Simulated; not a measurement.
# FeB, PBE: a self-consistent calculation at fixed positions

Program: an electronic-structure code (development build), plane waves with its own PAW datasets. The cell is a known structure type with other elements put in, at an estimated volume. It was generated, and needn't be a real material.

## Input

Lengths are in Å, energies in eV and positions fractional. Keys for the starting density, mixing and convergence are left out.

```yaml
crystal:
  lattice:
    - [0.0, 1.99491, 1.99491]
    - [1.99491, 0.0, 1.99491]
    - [1.99491, 1.99491, 0.0]
  atoms:
    - { symbol: Fe, position: [0.0, 0.0, 0.0] }
    - { symbol: B, position: [0.5, 0.5, 0.5] }
kpoints:
  mp_grid: { grid: [8, 8, 8], shift: [0.0, 0.0, 0.0] }
magnetization:
  spin_polarized: false
scf:
  occupations: { method: fermi_dirac }
  lower_state_search: "off"
hamiltonian:
  pseudopotentials: { kind: paw }
  xc: pbe
basis:
  ecutwfc: 420
```

## Result

- Free energy: -4636.0594 eV per cell, -2318.0297 eV per atom (its zero depends on the PAW datasets)
- Energy extrapolated to zero smearing: -4636.0153 eV per cell
- Valence electrons: 19
- k-points at the start of the run: 29
- Spin: not polarised

Electrons near each atom are the smooth valence density's integral over a sphere (radii in Å: Fe 1.40, B 1.15). The spheres may overlap, only waves up to 11 Å⁻¹ are summed, and the values aren't ionic charges.

| Atom | Electrons |
|---|---|
| Fe 1 | 16.88 |
| B 2 | 3.37 |

Long-wave Fourier components of the smooth valence density, as its integral over the cell times exp(-iG·r), in electrons:

| h k l | d, Å | Re | Im |
|---|---|---|---|
| 0 0 1 | 2.304 | 8.73 | 0.00 |
| 0 1 0 | 2.304 | 8.73 | 0.00 |
| 1 0 0 | 2.304 | 8.73 | 0.00 |
| 1 1 1 | 2.304 | 8.73 | 0.00 |
| 0 1 1 | 1.995 | 8.83 | 0.00 |
| 1 0 1 | 1.995 | 8.83 | 0.00 |
| 1 1 0 | 1.995 | 8.83 | 0.00 |
| 0 1 -1 | 1.411 | 5.37 | 0.00 |
| 1 0 -1 | 1.411 | 5.37 | 0.00 |
| 1 1 2 | 1.411 | 5.37 | 0.00 |
| 1 2 1 | 1.411 | 5.37 | 0.00 |
| 1 -1 0 | 1.411 | 5.37 | 0.00 |
| 2 1 1 | 1.411 | 5.37 | 0.00 |
| 0 1 2 | 1.203 | 4.03 | 0.00 |

This state isn't known to be the ground state.
